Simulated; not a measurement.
# Ir2O4, PBE +U: a self-consistent calculation at fixed positions

Program: an electronic-structure code (development build), plane waves with its own PAW datasets. The cell is a known structure type with other elements put in, at an estimated volume. It was generated, and needn't be a real material.

## Input

Lengths are in Å, energies in eV and positions fractional. Keys for the starting density, mixing and convergence are left out.

```yaml
crystal:
  lattice:
    - [4.65786013, 0.0, 0.0]
    - [0.0, 4.65786013, 0.0]
    - [0.0, 0.0, 3.06185217]
  atoms:
    - { symbol: Ir, position: [0.0, 0.0, 0.0], spin: 5.0 }
    - { symbol: Ir, position: [0.5, 0.5, 0.5], spin: 5.0 }
    - { symbol: O, position: [0.304, 0.304, 0.0] }
    - { symbol: O, position: [0.696, 0.696, 0.0] }
    - { symbol: O, position: [0.804, 0.196, 0.5] }
    - { symbol: O, position: [0.196, 0.804, 0.5] }
kpoints:
  mp_grid: { grid: [4, 4, 6], shift: [0.5, 0.5, 0.0] }
magnetization:
  spin_polarized: true
scf:
  occupations: { method: fermi_dirac }
hamiltonian:
  pseudopotentials: { kind: paw }
  xc: pbe
  hubbard:
    projectors: all-electron-ortho-atomic
    sites: [{ species: Ir, l: d, u_eff: 2.47 }]
basis:
  ecutwfc: 420
```

## Result

- Free energy: -26131.3827 eV per cell, -4355.2305 eV per atom (its zero depends on the PAW datasets)
- Energy extrapolated to zero smearing: -26131.3269 eV per cell
- Valence electrons: 58
- k-points at the start of the run: 12
- Spin: collinear, with every site's spin moment under 0.01 μB

Electrons near each atom are the smooth valence density's integral over a sphere (radii in Å: Ir 1.40, O 0.95). The spheres may overlap, only waves up to 11 Å⁻¹ are summed, and the values aren't ionic charges.

| Atom | Electrons |
|---|---|
| Ir 1 | 16.46 |
| Ir 2 | 16.46 |
| O 3 | 5.73 |
| O 4 | 5.73 |
| O 5 | 5.73 |
| O 6 | 5.73 |

Long-wave Fourier components of the smooth valence density, as its integral over the cell times exp(-iG·r), in electrons:

| h k l | d, Å | Re | Im |
|---|---|---|---|
| 1 1 0 | 3.294 | 23.2 | 0.00 |
| 1 -1 0 | 3.294 | 23.2 | 0.00 |
| 0 1 1 | 2.559 | 11.3 | 0.00 |
| 0 1 -1 | 2.559 | 11.3 | 0.00 |
| 1 0 1 | 2.559 | 11.3 | 0.00 |
| 1 0 -1 | 2.559 | 11.3 | 0.00 |
| 0 2 0 | 2.329 | 3.58 | 0.00 |
| 2 0 0 | 2.329 | 3.58 | 0.00 |
| 1 1 1 | 2.243 | -12.2 | 0.00 |
| 1 1 -1 | 2.243 | -12.2 | 0.00 |
| 1 -1 1 | 2.243 | 12.2 | 0.00 |
| 1 -1 -1 | 2.243 | 12.2 | 0.00 |
| 1 2 0 | 2.083 | 7.50 | 0.00 |
| 1 -2 0 | 2.083 | -7.50 | 0.00 |

This state isn't known to be the ground state.
